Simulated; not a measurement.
# Mg2, PBE: a self-consistent calculation at fixed positions

Program: an electronic-structure code (development build), plane waves with its own PAW datasets. The system is an isolated atom, molecule or cluster in a periodic box.

## Input

Lengths are in Å, energies in eV and positions fractional. Keys for the starting density, mixing and convergence are left out.

```yaml
crystal:
  lattice:
    - [9.814582, 0.0, 0.0]
    - [0.0, 10.176219, 0.0]
    - [0.0, 0.0, 10.221117]
  atoms:
    - { symbol: Mg, position: [0.055147, 0.472004, 0.985023] }
    - { symbol: Mg, position: [0.248483, 0.752308, 0.033275] }
kpoints:
  mp_grid: { grid: [1, 1, 1], shift: [0.0, 0.0, 0.0] }
magnetization:
  spin_polarized: false
scf:
  occupations: { method: fermi_dirac }
  lower_state_search: "off"
hamiltonian:
  pseudopotentials: { kind: paw }
  xc: pbe
basis:
  ecutwfc: 420
```

## Result

- Free energy: -3844.7178 eV per cell, -1922.3589 eV per atom (its zero depends on the PAW datasets)
- Energy extrapolated to zero smearing: -3844.7177 eV per cell
- Valence electrons: 20
- k-points at the start of the run: 1
- Spin: not polarised

Electrons near each atom are the smooth valence density's integral over a sphere (radii in Å: Mg 1.40). The spheres may overlap, only waves up to 11 Å⁻¹ are summed, and the values aren't ionic charges.

| Atom | Electrons |
|---|---|
| Mg 1 | 8.71 |
| Mg 2 | 8.71 |

Long-wave Fourier components of the smooth valence density, as its integral over the cell times exp(-iG·r), in electrons:

| h k l | d, Å | Re | Im |
|---|---|---|---|
| 0 0 1 | 10.221 | 18.8 | -1.08 |
| 0 1 0 | 10.176 | -9.24 | 7.85 |
| 1 0 0 | 9.815 | 9.02 | -12.7 |
| 0 1 1 | 7.212 | -6.77 | 6.46 |
| 0 1 -1 | 7.212 | -10.9 | 8.23 |
| 1 0 1 | 7.079 | 7.01 | -11.2 |
| 1 0 -1 | 7.079 | 10.2 | -12.8 |
| 1 1 0 | 7.064 | 0.13 | 1.47 |
| 1 -1 0 | 7.064 | -17.0 | 4.34 |
| 1 1 1 | 5.811 | -0.18 | -1.20 |
| 1 1 -1 | 5.811 | 0.12 | 4.07 |
| 1 -1 1 | 5.811 | -16.7 | 5.27 |
| 1 -1 -1 | 5.811 | -15.7 | 3.06 |
| 0 0 2 | 5.111 | 16.2 | -1.87 |

This state isn't known to be the ground state.
